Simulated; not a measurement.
# Bi2IO4La, a composed functional: a self-consistent calculation at fixed positions

Program: an electronic-structure code (development build), plane waves with its own PAW datasets. The cell is a known structure type with other elements put in, at an estimated volume. It was generated, and needn't be a real material.

## Input

Lengths are in Å, energies in eV and positions fractional. Keys for the starting density, mixing and convergence are left out.

```yaml
crystal:
  lattice:
    - [3.900104, 0.0, 0.0]
    - [0.0, 3.900104, 0.0]
    - [0.0, 0.0, 9.61504]
  atoms:
    - { symbol: Bi, position: [0.5, 0.5, 0.7428] }
    - { symbol: Bi, position: [0.5, 0.5, 0.2572] }
    - { symbol: I, position: [0.0, 0.0, 0.5] }
    - { symbol: O, position: [0.5, 0.0, 0.86] }
    - { symbol: O, position: [0.0, 0.5, 0.86] }
    - { symbol: O, position: [0.5, 0.0, 0.14] }
    - { symbol: O, position: [0.0, 0.5, 0.14] }
    - { symbol: La, position: [0.0, 0.0, 0.0] }
kpoints:
  mp_grid: { grid: [5, 5, 2], shift: [0.5, 0.5, 0.5] }
magnetization:
  spin_polarized: false
scf:
  occupations: { method: fermi_dirac }
  lower_state_search: "off"
hamiltonian:
  pseudopotentials: { kind: paw }
  xc: { exchange: r2scan, correlation: pbe }
basis:
  ecutwfc: 500
```

## Result

- Free energy: -40890.2394 eV per cell, -5111.2799 eV per atom (its zero depends on the PAW datasets)
- Energy extrapolated to zero smearing: -40890.2394 eV per cell
- Valence electrons: 82
- k-points at the start of the run: 6
- Spin: not polarised

Electrons near each atom are the smooth valence density's integral over a sphere (radii in Å: Bi 1.40, I 1.40, O 0.95, La 1.40). The spheres may overlap, only waves up to 11 Å⁻¹ are summed, and the values aren't ionic charges.

| Atom | Electrons |
|---|---|
| Bi 1 | 12.66 |
| Bi 2 | 12.66 |
| I 3 | 15.15 |
| O 4 | 5.78 |
| O 5 | 5.78 |
| O 6 | 5.78 |
| O 7 | 5.78 |
| La 8 | 8.46 |

Long-wave Fourier components of the smooth valence density, as its integral over the cell times exp(-iG·r), in electrons:

| h k l | d, Å | Re | Im |
|---|---|---|---|
| 0 0 1 | 9.615 | 7.48 | 0.00 |
| 0 0 2 | 4.808 | -5.50 | 0.00 |
| 0 1 0 | 3.900 | -1.33 | 0.00 |
| 1 0 0 | 3.900 | -1.33 | 0.00 |
| 0 1 1 | 3.614 | -5.31 | 0.00 |
| 0 1 -1 | 3.614 | -5.31 | 0.00 |
| 1 0 1 | 3.614 | -5.31 | 0.00 |
| 1 0 -1 | 3.614 | -5.31 | 0.00 |
| 0 0 3 | 3.205 | -20.5 | 0.00 |
| 0 1 2 | 3.029 | 30.2 | 0.00 |
| 0 1 -2 | 3.029 | 30.2 | 0.00 |
| 1 0 2 | 3.029 | 30.2 | 0.00 |
| 1 0 -2 | 3.029 | 30.2 | 0.00 |
| 1 1 0 | 2.758 | 9.88 | 0.00 |

This state isn't known to be the ground state.
